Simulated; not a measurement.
# Ga8Ru6Sc2, a composed functional: a self-consistent calculation at fixed positions

Program: an electronic-structure code (development build), plane waves with its own PAW datasets. The cell is a known structure type with other elements put in, at an estimated volume. It was generated, and needn't be a real material.

## Input

Lengths are in Å, energies in eV and positions fractional. Keys for the starting density, mixing and convergence are left out.

```yaml
crystal:
  lattice:
    - [3.446456, 0.0, 0.0]
    - [1.723228, -6.890458, 0.0]
    - [0.0, 0.0, -11.470274]
  atoms:
    - { symbol: Ga, position: [0.646, 0.708, 0.75] }
    - { symbol: Ga, position: [0.354, 0.292, 0.25] }
    - { symbol: Ru, position: [0.2014, 0.5972, 0.3918] }
    - { symbol: Ru, position: [0.7986, 0.4028, 0.8918] }
    - { symbol: Ru, position: [0.7986, 0.4028, 0.6082] }
    - { symbol: Ru, position: [0.2014, 0.5972, 0.1082] }
    - { symbol: Ga, position: [0.368, 0.264, 0.75] }
    - { symbol: Ga, position: [0.632, 0.736, 0.25] }
    - { symbol: Sc, position: [0.5, 0.0, 0.0] }
    - { symbol: Sc, position: [0.5, 0.0, 0.5] }
    - { symbol: Ga, position: [0.153, 0.694, 0.892] }
    - { symbol: Ga, position: [0.847, 0.306, 0.392] }
    - { symbol: Ga, position: [0.847, 0.306, 0.108] }
    - { symbol: Ga, position: [0.153, 0.694, 0.608] }
    - { symbol: Ru, position: [0.0106, 0.9788, 0.75] }
    - { symbol: Ru, position: [0.9894, 0.0212, 0.25] }
kpoints:
  mp_grid: { grid: [5, 3, 2], shift: [0.5, 0.0, 0.5] }
magnetization:
  spin_polarized: false
scf:
  occupations: { method: fermi_dirac, width: 0.1316 }
  lower_state_search: "off"
hamiltonian:
  pseudopotentials: { kind: paw }
  xc: { exchange: r2scan, correlation: pbe }
basis:
  ecutwfc: 500
```

## Result

- Free energy: -69942.0975 eV per cell, -4371.3811 eV per atom (its zero depends on the PAW datasets)
- Energy extrapolated to zero smearing: -69941.9046 eV per cell
- Valence electrons: 222
- k-points at the start of the run: 8
- Spin: not polarised

Electrons near each atom are the smooth valence density's integral over a sphere (radii in Å: Ga 1.40, Ru 1.40, Sc 1.40). The spheres may overlap, only waves up to 11 Å⁻¹ are summed, and the values aren't ionic charges.

| Atom | Electrons |
|---|---|
| Ga 1 | 12.69 |
| Ga 2 | 12.69 |
| Ru 3 | 15.08 |
| Ru 4 | 15.08 |
| Ru 5 | 15.08 |
| Ru 6 | 15.08 |
| Ga 7 | 12.30 |
| Ga 8 | 12.30 |
| Sc 9 | 9.21 |
| Sc 10 | 9.21 |
| Ga 11 | 12.46 |
| Ga 12 | 12.46 |
| Ga 13 | 12.46 |
| Ga 14 | 12.46 |
| Ru 15 | 15.18 |
| Ru 16 | 15.18 |

Long-wave Fourier components of the smooth valence density, as its integral over the cell times exp(-iG·r), in electrons:

| h k l | d, Å | Re | Im |
|---|---|---|---|
| 0 1 0 | 6.891 | -24.4 | 0.00 |
| 0 1 1 | 5.907 | -10.3 | 0.00 |
| 0 1 -1 | 5.907 | 10.3 | 0.00 |
| 0 0 2 | 5.735 | -34.3 | 0.00 |
| 0 1 2 | 4.408 | -13.0 | 0.00 |
| 0 1 -2 | 4.408 | -13.0 | 0.00 |
| 0 2 0 | 3.445 | -16.2 | 0.00 |
| 1 0 0 | 3.344 | 18.0 | 0.00 |
| 1 1 0 | 3.344 | 18.0 | 0.00 |
| 0 1 3 | 3.343 | -8.22 | 0.00 |
| 0 1 -3 | 3.343 | 8.22 | 0.00 |
| 0 2 1 | 3.300 | -8.58 | 0.00 |
| 0 2 -1 | 3.300 | 8.58 | 0.00 |
| 1 0 1 | 3.210 | -4.90 | 0.00 |

This state isn't known to be the ground state.
